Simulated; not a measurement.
# Cd2C2O6, a composed functional: a self-consistent calculation at fixed positions

Program: an electronic-structure code (development build), plane waves with its own PAW datasets. The cell matches entry 1011341 of the Crystallography Open Database, at 1.007 times its volume per atom.

## Input

Lengths are in Å, energies in eV and positions fractional. Keys for the starting density, mixing and convergence are left out.

```yaml
crystal:
  lattice:
    - [6.12647164, 0.0, 0.0]
    - [4.14686551, 4.50968254, 0.0]
    - [4.14686551, 1.82033991, 4.12595612]
  atoms:
    - { symbol: Cd, position: [0.0, 0.0, 0.0] }
    - { symbol: Cd, position: [0.5, 0.5, 0.5] }
    - { symbol: C, position: [0.25, 0.25, 0.25] }
    - { symbol: C, position: [0.75, 0.75, 0.75] }
    - { symbol: O, position: [0.75, 0.75, 0.25] }
    - { symbol: O, position: [0.25, 0.75, 0.75] }
    - { symbol: O, position: [0.75, 0.25, 0.75] }
    - { symbol: O, position: [0.25, 0.25, 0.75] }
    - { symbol: O, position: [0.75, 0.25, 0.25] }
    - { symbol: O, position: [0.25, 0.75, 0.25] }
kpoints:
  mp_grid: { grid: [4, 4, 4], shift: [0.0, 0.0, 0.0] }
magnetization:
  spin_polarized: false
scf:
  occupations: { method: fermi_dirac, width: 0.0745 }
  lower_state_search: "off"
hamiltonian:
  pseudopotentials: { kind: paw }
  xc: { exchange: slater, correlation: lda }
basis:
  ecutwfc: 420
```

## Result

- Free energy: -20018.9411 eV per cell, -2001.8941 eV per atom (its zero depends on the PAW datasets)
- Energy extrapolated to zero smearing: -20018.8577 eV per cell
- Valence electrons: 84
- k-points at the start of the run: 13
- Spin: not polarised

Electrons near each atom are the smooth valence density's integral over a sphere (radii in Å: Cd 1.40, C 1.06, O 0.95). The spheres may overlap, only waves up to 11 Å⁻¹ are summed, and the values aren't ionic charges.

| Atom | Electrons |
|---|---|
| Cd 1 | 19.91 |
| Cd 2 | 19.91 |
| C 3 | 2.70 |
| C 4 | 2.70 |
| O 5 | 5.50 |
| O 6 | 5.50 |
| O 7 | 5.50 |
| O 8 | 5.50 |
| O 9 | 5.50 |
| O 10 | 5.50 |

Long-wave Fourier components of the smooth valence density, as its integral over the cell times exp(-iG·r), in electrons:

| h k l | d, Å | Re | Im |
|---|---|---|---|
| 0 1 1 | 3.778 | 35.2 | 0.00 |
| 1 0 1 | 3.778 | 35.2 | 0.00 |
| 1 1 0 | 3.778 | 35.2 | 0.00 |
| 1 1 2 | 2.945 | 21.4 | 0.00 |
| 1 2 1 | 2.945 | 21.4 | 0.00 |
| 2 1 1 | 2.945 | 21.4 | 0.00 |
| 2 2 2 | 2.713 | -2.89 | 0.00 |
| 1 -1 0 | 2.462 | 18.2 | 0.00 |
| 0 1 -1 | 2.462 | 18.2 | 0.00 |
| 1 0 -1 | 2.462 | 18.2 | 0.00 |
| 0 2 0 | 2.063 | -1.24 | 0.00 |
| 0 0 2 | 2.063 | -1.24 | 0.00 |
| 2 0 0 | 2.063 | -1.24 | 0.00 |
| 0 2 2 | 1.889 | 35.1 | 0.00 |

This state isn't known to be the ground state.
